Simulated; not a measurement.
# Ni4Cu2, r2SCAN: a self-consistent calculation at fixed positions

Program: an electronic-structure code (development build), plane waves with its own PAW datasets. The cell is a known structure type with other elements put in, at an estimated volume. It was generated, and needn't be a real material.

## Input

Lengths are in Å, energies in eV and positions fractional. Keys for the starting density, mixing and convergence are left out.

```yaml
crystal:
  lattice:
    - [0.0, 3.18474, 3.18474]
    - [3.18474, 0.0, 3.18474]
    - [3.18474, 3.18474, 0.0]
  atoms:
    - { symbol: Ni, position: [0.625, 0.625, 0.625] }
    - { symbol: Ni, position: [0.125, 0.625, 0.625] }
    - { symbol: Ni, position: [0.625, 0.625, 0.125] }
    - { symbol: Ni, position: [0.625, 0.125, 0.625] }
    - { symbol: Cu, position: [0.0, 0.0, 0.0] }
    - { symbol: Cu, position: [0.25, 0.25, 0.25] }
kpoints:
  mp_grid: { grid: [5, 5, 5], shift: [0.0, 0.0, 0.0] }
magnetization:
  spin_polarized: false
scf:
  occupations: { method: fermi_dirac }
  lower_state_search: "off"
hamiltonian:
  pseudopotentials: { kind: paw }
  xc: r2scan
basis:
  ecutwfc: 500
```

## Result

- Free energy: -36642.2652 eV per cell, -6107.0442 eV per atom (its zero depends on the PAW datasets)
- Energy extrapolated to zero smearing: -36642.1647 eV per cell
- Valence electrons: 110
- k-points at the start of the run: 10
- Spin: not polarised

Electrons near each atom are the smooth valence density's integral over a sphere (radii in Å: Ni 1.38, Cu 1.40). The spheres may overlap, only waves up to 11 Å⁻¹ are summed, and the values aren't ionic charges.

| Atom | Electrons |
|---|---|
| Ni 1 | 18.33 |
| Ni 2 | 18.33 |
| Ni 3 | 18.33 |
| Ni 4 | 18.33 |
| Cu 5 | 18.74 |
| Cu 6 | 18.74 |

Long-wave Fourier components of the smooth valence density, as its integral over the cell times exp(-iG·r), in electrons:

| h k l | d, Å | Re | Im |
|---|---|---|---|
| 0 0 1 | 3.677 | -5.18 | 5.18 |
| 0 1 0 | 3.677 | -5.18 | 5.18 |
| 1 0 0 | 3.677 | -5.18 | 5.18 |
| 1 1 1 | 3.677 | -5.18 | -5.18 |
| 0 1 -1 | 2.252 | 24.8 | 0.00 |
| 1 0 -1 | 2.252 | 24.8 | 0.00 |
| 1 1 2 | 2.252 | 24.8 | 0.00 |
| 1 2 1 | 2.252 | 24.8 | 0.00 |
| 1 -1 0 | 2.252 | 24.8 | 0.00 |
| 2 1 1 | 2.252 | 24.8 | 0.00 |
| 0 1 2 | 1.921 | 25.3 | 25.3 |
| 0 2 1 | 1.921 | 25.3 | 25.3 |
| 1 0 2 | 1.921 | 25.3 | 25.3 |
| 1 1 -1 | 1.921 | 25.3 | -25.3 |

This state isn't known to be the ground state.
